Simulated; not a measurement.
# As4Te6, a composed functional: a self-consistent calculation at fixed positions

Program: an electronic-structure code (development build), plane waves with its own PAW datasets. The cell matches entry 9017368 of the Crystallography Open Database, at 0.985 times its volume per atom.

## Input

Lengths are in Å, energies in eV and positions fractional. Keys for the starting density, mixing and convergence are left out.

```yaml
crystal:
  lattice:
    - [0.0, 3.999591, 0.0]
    - [7.142383, -1.999796, 0.0]
    - [0.876718, 0.0, -9.809888]
  atoms:
    - { symbol: As, position: [0.2026, 0.4052, 0.8592] }
    - { symbol: As, position: [0.7974, 0.5948, 0.1408] }
    - { symbol: As, position: [0.6133, 0.2266, 0.5594] }
    - { symbol: As, position: [0.3867, 0.7734, 0.4406] }
    - { symbol: Te, position: [0.0289, 0.0578, 0.7132] }
    - { symbol: Te, position: [0.9711, 0.9422, 0.2868] }
    - { symbol: Te, position: [0.7777, 0.5554, 0.661] }
    - { symbol: Te, position: [0.2223, 0.4446, 0.339] }
    - { symbol: Te, position: [0.3744, 0.7488, 0.9645] }
    - { symbol: Te, position: [0.6256, 0.2512, 0.0355] }
kpoints:
  mp_grid: { grid: [3, 2, 1], shift: [0, 0, 0] }
magnetization:
  spin_polarized: false
scf:
  occupations: { method: fermi_dirac }
hamiltonian:
  pseudopotentials: { kind: paw }
  xc:
    exchange: pbe
    correlation: pbe
    exx: { coeff: 0.245, omega: 0.322 }
basis:
  ecutwfc: 420
```

## Result

The hybrid ran on the mesh above. Its free energy and density were then corrected to a 5×3×2 mesh, by adding the change that a PBE run showed between the two meshes.

- Free energy: -61334.1129 eV per cell, -6133.4113 eV per atom (its zero depends on the PAW datasets)
- Valence electrons: 156
- k-points at the start of the run: 4
- Spin: not polarised

Electrons near each atom are the smooth valence density's integral over a sphere (radii in Å: As 1.40, Te 1.40). The spheres may overlap, only waves up to 11 Å⁻¹ are summed, and the values aren't ionic charges.

| Atom | Electrons |
|---|---|
| As 1 | 13.82 |
| As 2 | 13.82 |
| As 3 | 13.84 |
| As 4 | 13.84 |
| Te 5 | 14.04 |
| Te 6 | 14.04 |
| Te 7 | 14.07 |
| Te 8 | 14.07 |
| Te 9 | 14.06 |
| Te 10 | 14.06 |

Long-wave Fourier components of the smooth valence density, as its integral over the cell times exp(-iG·r), in electrons:

| h k l | d, Å | Re | Im |
|---|---|---|---|
| 0 0 1 | 9.810 | -2.02 | 0.00 |
| 0 1 0 | 7.114 | -19.1 | 0.00 |
| 0 1 1 | 6.019 | 6.63 | 0.00 |
| 0 1 -1 | 5.530 | -26.0 | 0.00 |
| 0 0 2 | 4.905 | 2.56 | 0.00 |
| 0 1 2 | 4.217 | -13.2 | 0.00 |
| 0 1 -2 | 3.880 | 5.63 | 0.00 |
| 1 0 0 | 3.850 | -0.40 | 0.00 |
| 1 -1 0 | 3.850 | -0.40 | 0.00 |
| 1 0 1 | 3.614 | -1.60 | 0.00 |
| 1 -1 -1 | 3.614 | -1.60 | 0.00 |
| 0 2 0 | 3.557 | -1.93 | 0.00 |
| 1 0 -1 | 3.555 | -2.22 | 0.00 |
| 1 -1 1 | 3.555 | -2.22 | 0.00 |

This state isn't known to be the ground state.
